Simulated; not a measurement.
# CsHg, a composed functional: a self-consistent calculation at fixed positions

Program: an electronic-structure code (development build), plane waves with its own PAW datasets. The cell is a known structure type with other elements put in, at an estimated volume. It was generated, and needn't be a real material.

## Input

Lengths are in Å, energies in eV and positions fractional. Keys for the starting density, mixing and convergence are left out.

```yaml
crystal:
  lattice:
    - [0.0, 3.463187, 3.463187]
    - [3.463187, 0.0, 3.463187]
    - [3.463187, 3.463187, 0.0]
  atoms:
    - { symbol: Cs, position: [0.25, 0.25, 0.25] }
    - { symbol: Hg, position: [0.0, 0.0, 0.0] }
kpoints:
  mp_grid: { grid: [5, 5, 5], shift: [0.0, 0.0, 0.0] }
magnetization:
  spin_polarized: false
scf:
  occupations: { method: fermi_dirac }
  lower_state_search: "off"
hamiltonian:
  pseudopotentials: { kind: paw }
  xc:
    exchange: { pbe: { weight: 1.0, kappa: 0.485, mu: 0.2624 } }
    correlation: lyp
basis:
  ecutwfc: 420
```

## Result

- Free energy: -19533.5500 eV per cell, -9766.7750 eV per atom (its zero depends on the PAW datasets)
- Energy extrapolated to zero smearing: -19533.5170 eV per cell
- Valence electrons: 29
- k-points at the start of the run: 10
- Spin: not polarised

Electrons near each atom are the smooth valence density's integral over a sphere (radii in Å: Cs 1.40, Hg 1.40). The spheres may overlap, only waves up to 11 Å⁻¹ are summed, and the values aren't ionic charges.

| Atom | Electrons |
|---|---|
| Cs 1 | 6.78 |
| Hg 2 | 18.70 |

Long-wave Fourier components of the smooth valence density, as its integral over the cell times exp(-iG·r), in electrons:

| h k l | d, Å | Re | Im |
|---|---|---|---|
| 0 0 1 | 3.999 | 15.2 | -4.62 |
| 0 1 0 | 3.999 | 15.2 | -4.62 |
| 1 0 0 | 3.999 | 15.2 | -4.62 |
| 1 1 1 | 3.999 | 15.2 | 4.62 |
| 0 1 1 | 3.463 | 10.1 | 0.00 |
| 1 0 1 | 3.463 | 10.1 | 0.00 |
| 1 1 0 | 3.463 | 10.1 | 0.00 |
| 0 1 -1 | 2.449 | 12.0 | 0.00 |
| 1 0 -1 | 2.449 | 12.0 | 0.00 |
| 1 1 2 | 2.449 | 12.0 | 0.00 |
| 1 2 1 | 2.449 | 12.0 | 0.00 |
| 1 -1 0 | 2.449 | 12.0 | 0.00 |
| 2 1 1 | 2.449 | 12.0 | 0.00 |
| 0 1 2 | 2.088 | 8.29 | 0.83 |

This state isn't known to be the ground state.
